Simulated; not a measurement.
# Rb2PtCl6, r2SCAN: a self-consistent calculation at fixed positions

Program: an electronic-structure code (development build), plane waves with its own PAW datasets. The cell is strained, with displaced atoms. It was generated, and needn't be a real material.

## Input

Lengths are in Å, energies in eV and positions fractional. Keys for the starting density, mixing and convergence are left out.

```yaml
crystal:
  lattice:
    - [-0.123617, 4.889564, 4.833698]
    - [4.887256, -0.021563, 4.731645]
    - [4.936997, 4.837251, -0.071304]
  atoms:
    - { symbol: Rb, position: [0.273548, 0.258668, 0.2165] }
    - { symbol: Rb, position: [0.704937, 0.779274, 0.76183] }
    - { symbol: Pt, position: [0.03856, 0.980606, 0.986481] }
    - { symbol: Cl, position: [0.750888, 0.26565, 0.211989] }
    - { symbol: Cl, position: [0.250912, 0.760385, 0.237005] }
    - { symbol: Cl, position: [0.237261, 0.761201, 0.738282] }
    - { symbol: Cl, position: [0.747765, 0.228736, 0.749841] }
    - { symbol: Cl, position: [0.270418, 0.242448, 0.785348] }
    - { symbol: Cl, position: [0.769881, 0.736308, 0.220672] }
kpoints:
  mp_grid: { grid: [3, 3, 3], shift: [0.5, 0.0, 0.5] }
magnetization:
  spin_polarized: false
scf:
  occupations: { method: fermi_dirac, width: 0.0327 }
  lower_state_search: "off"
hamiltonian:
  pseudopotentials: { kind: paw }
  xc: r2scan
basis:
  ecutwfc: 500
```

## Result

- Free energy: -25606.0436 eV per cell, -2845.1160 eV per atom (its zero depends on the PAW datasets)
- Energy extrapolated to zero smearing: -25606.0436 eV per cell
- Valence electrons: 78
- k-points at the start of the run: 14
- Spin: not polarised

Electrons near each atom are the smooth valence density's integral over a sphere (radii in Å: Rb 1.40, Pt 1.40, Cl 1.28). The spheres may overlap, only waves up to 11 Å⁻¹ are summed, and the values aren't ionic charges.

| Atom | Electrons |
|---|---|
| Rb 1 | 7.47 |
| Rb 2 | 7.47 |
| Pt 3 | 16.87 |
| Cl 4 | 6.16 |
| Cl 5 | 6.28 |
| Cl 6 | 6.23 |
| Cl 7 | 6.16 |
| Cl 8 | 6.22 |
| Cl 9 | 6.17 |

Long-wave Fourier components of the smooth valence density, as its integral over the cell times exp(-iG·r), in electrons:

| h k l | d, Å | Re | Im |
|---|---|---|---|
| 1 0 0 | 5.750 | 12.3 | -3.71 |
| 0 0 1 | 5.669 | 20.9 | 1.55 |
| 0 1 0 | 5.592 | 16.7 | 1.69 |
| 1 1 1 | 5.561 | 12.2 | -0.33 |
| 0 1 1 | 4.971 | 12.2 | 4.21 |
| 1 0 1 | 4.874 | 11.8 | -3.97 |
| 1 1 0 | 4.816 | 12.3 | -0.54 |
| 1 0 -1 | 3.522 | 12.6 | -2.34 |
| 1 -1 0 | 3.506 | 12.0 | -4.95 |
| 1 1 2 | 3.455 | 12.8 | -2.51 |
| 2 1 1 | 3.436 | 12.8 | -0.36 |
| 0 1 -1 | 3.416 | 13.0 | -3.90 |
| 1 2 1 | 3.400 | 13.1 | 0.86 |
| 1 -1 -1 | 3.028 | 14.2 | -4.58 |

This state isn't known to be the ground state.
